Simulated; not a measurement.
# Ga3LaPd2, a composed functional +U: a self-consistent calculation at fixed positions

Program: an electronic-structure code (development build), plane waves with its own PAW datasets. The cell matches entry 1527127 of the Crystallography Open Database, at 1.035 times its volume per atom.

## Input

Lengths are in Å, energies in eV and positions fractional. Keys for the starting density, mixing and convergence are left out.

```yaml
crystal:
  lattice:
    - [5.507342, 0.0, 0.0]
    - [-2.753671, 4.769499, 0.0]
    - [0.0, 0.0, 4.325673]
  atoms:
    - { symbol: Ga, position: [0.5, 0.0, 0.5] }
    - { symbol: Ga, position: [0.5, 0.5, 0.5] }
    - { symbol: Ga, position: [0.0, 0.5, 0.5] }
    - { symbol: La, position: [0.0, 0.0, 0.0] }
    - { symbol: Pd, position: [0.3333, 0.6667, 0.0] }
    - { symbol: Pd, position: [0.6666, 0.3333, 0.0] }
kpoints:
  mp_grid: { grid: [4, 4, 4], shift: [0.0, 0.0, 0.0] }
magnetization:
  spin_polarized: false
scf:
  occupations: { method: methfessel_paxton, width: 0.0146 }
  lower_state_search: "off"
hamiltonian:
  pseudopotentials: { kind: paw }
  xc: { exchange: r2scan, correlation: pbe }
  hubbard:
    projectors: all-electron-ortho-atomic
    sites: [{ species: La, l: f, u_eff: 1.08 }]
basis:
  ecutwfc: 500
```

## Result

- Free energy: -31607.9479 eV per cell, -5267.9913 eV per atom (its zero depends on the PAW datasets)
- Energy extrapolated to zero smearing: -31607.9479 eV per cell
- Valence electrons: 86
- k-points at the start of the run: 21
- Spin: not polarised

Electrons near each atom are the smooth valence density's integral over a sphere (radii in Å: Ga 1.40, La 1.40, Pd 1.40). The spheres may overlap, only waves up to 11 Å⁻¹ are summed, and the values aren't ionic charges.

| Atom | Electrons |
|---|---|
| Ga 1 | 12.09 |
| Ga 2 | 12.09 |
| Ga 3 | 12.09 |
| La 4 | 8.11 |
| Pd 5 | 17.44 |
| Pd 6 | 17.44 |

Eigenvalues of the Hubbard occupation matrices (for one spin):

- La 4 4f: 0.01 0.01 0.01 0.01 0.01 0.01 0.01

Long-wave Fourier components of the smooth valence density, as its integral over the cell times exp(-iG·r), in electrons:

| h k l | d, Å | Re | Im |
|---|---|---|---|
| 0 1 0 | 4.769 | -19.1 | 0.00 |
| 1 0 0 | 4.769 | -19.1 | 0.00 |
| 1 -1 0 | 4.769 | -19.1 | 0.00 |
| 0 0 1 | 4.326 | 3.40 | 0.00 |
| 0 1 1 | 3.204 | 1.50 | 0.00 |
| 0 1 -1 | 3.204 | 1.50 | 0.00 |
| 1 0 1 | 3.204 | 1.49 | 0.00 |
| 1 0 -1 | 3.204 | 1.49 | 0.00 |
| 1 -1 1 | 3.204 | 1.49 | 0.00 |
| 1 -1 -1 | 3.204 | 1.49 | 0.00 |
| 1 1 0 | 2.754 | 16.3 | 0.01 |
| 1 -2 0 | 2.754 | 16.3 | 0.01 |
| 2 -1 0 | 2.754 | 16.3 | 0.01 |
| 0 2 0 | 2.385 | 16.7 | 0.00 |

This state isn't known to be the ground state.
